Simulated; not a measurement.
# As2Mn2O7, a composed functional: a self-consistent calculation at fixed positions

Program: an electronic-structure code (development build), plane waves with its own PAW datasets. The cell is strained, with displaced atoms. It was generated, and needn't be a real material.

## Input

Lengths are in Å, energies in eV and positions fractional. Keys for the starting density, mixing and convergence are left out.

```yaml
crystal:
  lattice:
    - [3.40641, 4.418062, 0.008446]
    - [3.400179, -4.413262, 0.005185]
    - [1.057358, -0.000992, -4.715644]
  atoms:
    - { symbol: As, position: [0.765384, 0.75005, 0.394136] }
    - { symbol: As, position: [0.219846, 0.232983, 0.603306] }
    - { symbol: Mn, position: [0.691508, 0.350634, 0.995844] }
    - { symbol: Mn, position: [0.297946, 0.686982, 0.983015] }
    - { symbol: O, position: [0.588962, 0.585941, 0.730846] }
    - { symbol: O, position: [0.391392, 0.381287, 0.308072] }
    - { symbol: O, position: [0.977713, 0.007935, 0.523005] }
    - { symbol: O, position: [0.604193, 0.92915, 0.184342] }
    - { symbol: O, position: [0.050466, 0.357057, 0.816575] }
    - { symbol: O, position: [0.380676, 0.043386, 0.791794] }
    - { symbol: O, position: [0.944638, 0.614638, 0.211509] }
kpoints:
  mp_grid: { grid: [4, 4, 4], shift: [0.5, 0.5, 0.5] }
magnetization:
  spin_polarized: false
scf:
  occupations: { method: gaussian, width: 0.024 }
  lower_state_search: "off"
hamiltonian:
  pseudopotentials: { kind: paw }
  xc: { exchange: { rpbe: 0.1, rpw86: 0.9 }, correlation: lda }
basis:
  ecutwfc: 420
```

## Result

- Free energy: -21797.1157 eV per cell, -1981.5560 eV per atom (its zero depends on the PAW datasets)
- Energy extrapolated to zero smearing: -21797.1113 eV per cell
- Valence electrons: 102
- k-points at the start of the run: 32
- Spin: not polarised

Electrons near each atom are the smooth valence density's integral over a sphere (radii in Å: As 1.40, Mn 1.40, O 0.95). The spheres may overlap, only waves up to 11 Å⁻¹ are summed, and the values aren't ionic charges.

| Atom | Electrons |
|---|---|
| As 1 | 15.83 |
| As 2 | 16.84 |
| Mn 3 | 14.30 |
| Mn 4 | 14.28 |
| O 5 | 5.78 |
| O 6 | 5.91 |
| O 7 | 5.87 |
| O 8 | 5.64 |
| O 9 | 5.85 |
| O 10 | 5.71 |
| O 11 | 5.86 |

Long-wave Fourier components of the smooth valence density, as its integral over the cell times exp(-iG·r), in electrons:

| h k l | d, Å | Re | Im |
|---|---|---|---|
| 1 0 0 | 5.314 | -6.41 | -0.12 |
| 0 1 0 | 5.306 | -11.7 | 0.60 |
| 0 0 1 | 4.718 | 4.96 | 2.58 |
| 1 -1 0 | 4.416 | 13.7 | -1.47 |
| 1 0 1 | 3.876 | 5.22 | 0.23 |
| 0 1 1 | 3.875 | 2.51 | 3.56 |
| 1 1 0 | 3.322 | -8.53 | -5.04 |
| 1 0 -1 | 3.259 | -28.1 | -0.14 |
| 0 1 -1 | 3.256 | -29.3 | 0.86 |
| 1 -1 -1 | 3.225 | -37.2 | -1.44 |
| 1 -1 1 | 3.223 | -41.7 | -1.39 |
| 1 1 1 | 3.045 | 42.4 | 2.13 |
| 2 -1 0 | 2.693 | 16.5 | 4.76 |
| 1 -2 0 | 2.690 | 10.9 | 7.73 |

This state isn't known to be the ground state.
